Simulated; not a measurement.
# Ho2Br2O2, r2SCAN with spin-orbit coupling: a self-consistent calculation at fixed positions

Program: an electronic-structure code (development build), plane waves with its own PAW datasets. The cell is a known structure type with other elements put in, at an estimated volume. It was generated, and needn't be a real material.

## Input

Lengths are in Å, energies in eV and positions fractional. Keys for the starting density, mixing and convergence are left out.

```yaml
crystal:
  lattice:
    - [3.973574, 0.0, 0.0]
    - [0.0, 3.973574, 0.0]
    - [0.0, 0.0, 7.627825]
  atoms:
    - { symbol: Ho, position: [0.0, 0.5, 0.1789], spin: 4, spin_axis: [0.0, 0.0, 1.0] }
    - { symbol: Ho, position: [0.5, 0.0, 0.8211], spin: -4, spin_axis: [0.0, 0.0, 1.0] }
    - { symbol: Br, position: [0.0, 0.5, 0.6183] }
    - { symbol: Br, position: [0.5, 0.0, 0.3817] }
    - { symbol: O, position: [0.0, 0.0, 0.0] }
    - { symbol: O, position: [0.5, 0.5, 0.0] }
kpoints:
  mp_grid: { grid: [5, 5, 3], shift: [0.0, 0.0, 0.0] }
magnetization:
  noncollinear: true
  spin_orbit: true
scf:
  occupations: { method: gaussian, width: 0.2006 }
hamiltonian:
  pseudopotentials: { kind: paw_fr }
  xc: r2scan
basis:
  ecutwfc: 500
```

## Result

- Free energy: -29349.9244 eV per cell, -4891.6541 eV per atom (its zero depends on the PAW datasets)
- Energy extrapolated to zero smearing: -29349.9244 eV per cell
- Valence electrons: 68
- k-points at the start of the run: 75 (the crystal's symmetry wasn't imposed)
- Spin: spinor wavefunctions
- Total spin moment of the cell: about (0.0, 0.0, 0.0) μB

Electrons near each atom are the smooth valence density's integral over a sphere (radii in Å: Ho 1.40, Br 1.40, O 0.95). The spheres may overlap, only waves up to 11 Å⁻¹ are summed, and the values aren't ionic charges. The spin moments are the program's own, under a smooth weight round each atom that overlaps its neighbours', so an atom can show some of a neighbour's spin and they needn't add up to the total.

| Atom | Electrons | Spin moment (x, y, z), μB |
|---|---|---|
| Ho 1 | 18.58 | 0.00, 0.00, 3.79 |
| Ho 2 | 18.58 | 0.00, 0.00, -3.79 |
| Br 3 | 6.16 | 0.00, 0.00, 0.00 |
| Br 4 | 6.16 | 0.00, 0.00, 0.00 |
| O 5 | 5.66 | 0.00, 0.00, 0.00 |
| O 6 | 5.66 | 0.00, 0.00, 0.00 |

Long-wave Fourier components of the smooth valence density, as its integral over the cell times exp(-iG·r), in electrons:

| h k l | d, Å | Re | Im |
|---|---|---|---|
| 0 0 1 | 7.628 | 19.3 | 0.00 |
| 0 0 2 | 3.814 | -8.08 | 0.00 |
| 0 1 1 | 3.524 | 0.00 | 21.5 |
| 0 1 -1 | 3.524 | 0.00 | -21.5 |
| 1 0 1 | 3.524 | 0.00 | -21.5 |
| 1 0 -1 | 3.524 | 0.00 | 21.5 |
| 1 1 0 | 2.810 | -21.9 | 0.00 |
| 1 -1 0 | 2.810 | -21.9 | 0.00 |
| 0 1 2 | 2.752 | 0.00 | 24.5 |
| 0 1 -2 | 2.752 | 0.00 | -24.5 |
| 1 0 2 | 2.752 | 0.00 | -24.5 |
| 1 0 -2 | 2.752 | 0.00 | 24.5 |
| 1 1 1 | 2.637 | 1.00 | 0.00 |
| 1 1 -1 | 2.637 | 1.00 | 0.00 |

This state isn't known to be the ground state. An open f shell has many self-consistent states, and a run often ends in a higher one.
